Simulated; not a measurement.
# F21Hf4V2Na2, r2SCAN: a self-consistent calculation at fixed positions

Program: an electronic-structure code (development build), plane waves with its own PAW datasets. The cell is a crystal's, with a point defect. It was generated, and needn't be a real material.

## Input

Lengths are in Å, energies in eV and positions fractional. Keys for the starting density, mixing and convergence are left out.

```yaml
crystal:
  lattice:
    - [1.192239, 3.409004, 7.032387]
    - [4.506756, -3.455542, 0.058455]
    - [3.27569, 6.905319, -7.032622]
  atoms:
    - { symbol: F, position: [0.185745, 0.344209, 0.078331], spin: 0.0 }
    - { symbol: F, position: [0.684132, 0.838688, 0.577258], spin: 0.0 }
    - { symbol: F, position: [0.309687, 0.147192, 0.420683], spin: 0.0 }
    - { symbol: F, position: [0.815107, 0.660342, 0.920001], spin: 0.0 }
    - { symbol: Hf, position: [0.369591, 0.638567, 0.134547], spin: 0.0 }
    - { symbol: Hf, position: [0.874396, 0.141147, 0.639034], spin: 0.0 }
    - { symbol: Hf, position: [0.133845, 0.865844, 0.370141], spin: 0.0 }
    - { symbol: Hf, position: [0.629102, 0.362516, 0.862836], spin: 0.0 }
    - { symbol: V, position: [0.249722, 0.749828, 0.75285], spin: 2.0 }
    - { symbol: V, position: [0.754753, 0.252959, 0.253412], spin: 2.0 }
    - { symbol: F, position: [0.002883, 0.001372, 0.500891], spin: 0.0 }
    - { symbol: F, position: [0.497779, 0.492594, 0.993593], spin: 0.0 }
    - { symbol: F, position: [0.26149, 0.756619, 0.956127], spin: 0.0 }
    - { symbol: F, position: [0.762815, 0.261318, 0.458044], spin: 0.0 }
    - { symbol: F, position: [0.44428, 0.535464, 0.749501], spin: 0.0 }
    - { symbol: F, position: [0.947992, 0.023668, 0.255501], spin: 0.0 }
    - { symbol: F, position: [0.241393, 0.746508, 0.545875], spin: 0.0 }
    - { symbol: F, position: [0.737665, 0.243432, 0.046085], spin: 0.0 }
    - { symbol: F, position: [0.049389, 0.967537, 0.744082], spin: 0.0 }
    - { symbol: F, position: [0.164808, 0.842003, 0.166071], spin: 0.0 }
    - { symbol: F, position: [0.661307, 0.329461, 0.662151], spin: 0.0 }
    - { symbol: F, position: [0.330268, 0.665581, 0.332539], spin: 0.0 }
    - { symbol: F, position: [0.830178, 0.164522, 0.837553], spin: 0.0 }
    - { symbol: Na, position: [0.002394, 0.99371, 0.001771], spin: 0.0 }
    - { symbol: Na, position: [0.498847, 0.501204, 0.498466], spin: 0.0 }
    - { symbol: F, position: [0.454557, 0.062325, 0.8023], spin: 0.0 }
    - { symbol: F, position: [0.955684, 0.555358, 0.301291], spin: 0.0 }
    - { symbol: F, position: [0.043196, 0.432182, 0.698469], spin: 0.0 }
    - { symbol: F, position: [0.559963, 0.950922, 0.202204], spin: 0.0 }
kpoints:
  mp_grid: { grid: [3, 3, 2], shift: [0.5, 0.5, 0.0] }
magnetization:
  spin_polarized: true
scf:
  occupations: { method: fermi_dirac }
hamiltonian:
  pseudopotentials: { kind: paw }
  xc: r2scan
basis:
  ecutwfc: 500
```

## Result

- Free energy: -88793.0382 eV per cell, -3061.8289 eV per atom (its zero depends on the PAW datasets)
- Energy extrapolated to zero smearing: -88793.0379 eV per cell
- Valence electrons: 295
- k-points at the start of the run: 10
- Spin: collinear

Electrons near each atom are the smooth valence density's integral over a sphere (radii in Å: F 0.96, Hf 1.40, V 1.40, Na 1.40). The spheres may overlap, only waves up to 11 Å⁻¹ are summed, and the values aren't ionic charges. The spin moments are the program's own, from other spheres that don't overlap.

| Atom | Electrons | Spin moment, μB |
|---|---|---|
| F 1 | 6.77 | 0.00 |
| F 2 | 6.76 | 0.00 |
| F 3 | 6.82 | 0.00 |
| F 4 | 6.77 | 0.00 |
| Hf 5 | 24.08 | 0.10 |
| Hf 6 | 24.42 | 0.01 |
| Hf 7 | 24.52 | 0.01 |
| Hf 8 | 24.35 | 0.01 |
| V 9 | 12.01 | 2.29 |
| V 10 | 12.03 | 2.29 |
| F 11 | 6.82 | 0.00 |
| F 12 | 6.81 | 0.01 |
| F 13 | 6.77 | 0.02 |
| F 14 | 6.77 | 0.01 |
| F 15 | 6.78 | 0.01 |
| F 16 | 6.78 | 0.01 |
| F 17 | 6.78 | 0.01 |
| F 18 | 6.76 | 0.01 |
| F 19 | 6.80 | 0.01 |
| F 20 | 6.79 | 0.01 |
| F 21 | 6.79 | 0.00 |
| F 22 | 6.80 | 0.01 |
| F 23 | 6.80 | 0.00 |
| Na 24 | 8.41 | 0.00 |
| Na 25 | 8.38 | 0.00 |
| F 26 | 6.81 | 0.00 |
| F 27 | 6.79 | 0.01 |
| F 28 | 6.83 | 0.00 |
| F 29 | 6.77 | 0.01 |

Long-wave Fourier components of the smooth valence density, as its integral over the cell times exp(-iG·r), in electrons:

| h k l | d, Å | Re | Im |
|---|---|---|---|
| 0 0 1 | 9.791 | -0.99 | 7.91 |
| 1 0 0 | 7.483 | 6.99 | -3.04 |
| 1 0 -1 | 7.035 | 4.74 | 7.14 |
| 0 1 0 | 5.507 | 7.21 | 0.53 |
| 0 1 -1 | 5.289 | -68.2 | 7.00 |
| 1 0 1 | 5.244 | -67.6 | -5.71 |
| 0 0 2 | 4.895 | -20.0 | 1.26 |
| 1 -1 0 | 4.891 | -29.8 | 2.55 |
| 1 0 -2 | 4.799 | -5.92 | 0.89 |
| 0 1 1 | 4.426 | 2.88 | -6.58 |
| 1 -1 -1 | 4.393 | -2.91 | -5.09 |
| 1 -1 1 | 4.357 | 2.84 | 6.49 |
| 1 1 -1 | 4.282 | -1.46 | -3.63 |
| 0 1 -2 | 4.103 | -5.09 | 0.90 |

This state isn't known to be the ground state.
